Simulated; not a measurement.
# Ni5Lu, a composed functional: a self-consistent calculation at fixed positions

Program: an electronic-structure code (development build), plane waves with its own PAW datasets. The cell is a known structure type with other elements put in, at an estimated volume. It was generated, and needn't be a real material.

## Input

Lengths are in Å, energies in eV and positions fractional. Keys for the starting density, mixing and convergence are left out.

```yaml
crystal:
  lattice:
    - [2.318046, 4.014973, 0.0]
    - [-2.318046, 4.014973, 0.0]
    - [0.0, 0.0, 3.829613]
  atoms:
    - { symbol: Ni, position: [0.3333, 0.3334, 0.0] }
    - { symbol: Ni, position: [0.6666, 0.6667, 0.0] }
    - { symbol: Ni, position: [0.5, 0.5, 0.5] }
    - { symbol: Ni, position: [0.5, 0.0, 0.5] }
    - { symbol: Ni, position: [0.0, 0.5, 0.5] }
    - { symbol: Lu, position: [0.0, 0.0, 0.0] }
kpoints:
  mp_grid: { grid: [3, 3, 3], shift: [0, 0, 0] }
magnetization:
  spin_polarized: false
scf:
  occupations: { method: fermi_dirac }
hamiltonian:
  pseudopotentials: { kind: paw }
  xc: { preset: r2scan0, exx: 0.384 }
basis:
  ecutwfc: 500
```

## Result

The hybrid ran on the mesh above. Its free energy and density were then corrected to a 5×5×5 mesh, by adding the change that an r2SCAN run showed between the two meshes.

- Free energy: -43939.8277 eV per cell, -7323.3046 eV per atom (its zero depends on the PAW datasets)
- Valence electrons: 115
- k-points at the start of the run: 8
- Spin: not polarised

Electrons near each atom are the smooth valence density's integral over a sphere (radii in Å: Ni 1.38, Lu 1.40). The spheres may overlap, only waves up to 11 Å⁻¹ are summed, and the values aren't ionic charges.

| Atom | Electrons |
|---|---|
| Ni 1 | 18.34 |
| Ni 2 | 18.34 |
| Ni 3 | 18.28 |
| Ni 4 | 18.28 |
| Ni 5 | 18.28 |
| Lu 6 | 22.99 |

Long-wave Fourier components of the smooth valence density, as its integral over the cell times exp(-iG·r), in electrons:

| h k l | d, Å | Re | Im |
|---|---|---|---|
| 0 1 0 | 4.015 | -11.0 | 0.00 |
| 1 0 0 | 4.015 | -11.0 | 0.00 |
| 1 1 0 | 4.015 | -10.9 | 0.00 |
| 0 0 1 | 3.830 | 4.36 | 0.00 |
| 0 1 1 | 2.771 | 16.4 | 0.00 |
| 0 1 -1 | 2.771 | 16.4 | 0.00 |
| 1 0 1 | 2.771 | 16.4 | 0.00 |
| 1 0 -1 | 2.771 | 16.4 | 0.00 |
| 1 1 1 | 2.771 | 16.4 | 0.00 |
| 1 1 -1 | 2.771 | 16.4 | 0.00 |
| 1 -1 0 | 2.318 | 26.1 | 0.01 |
| 1 2 0 | 2.318 | 26.1 | -0.01 |
| 2 1 0 | 2.318 | 26.1 | 0.01 |
| 0 2 0 | 2.007 | 33.7 | 0.01 |

This state isn't known to be the ground state.
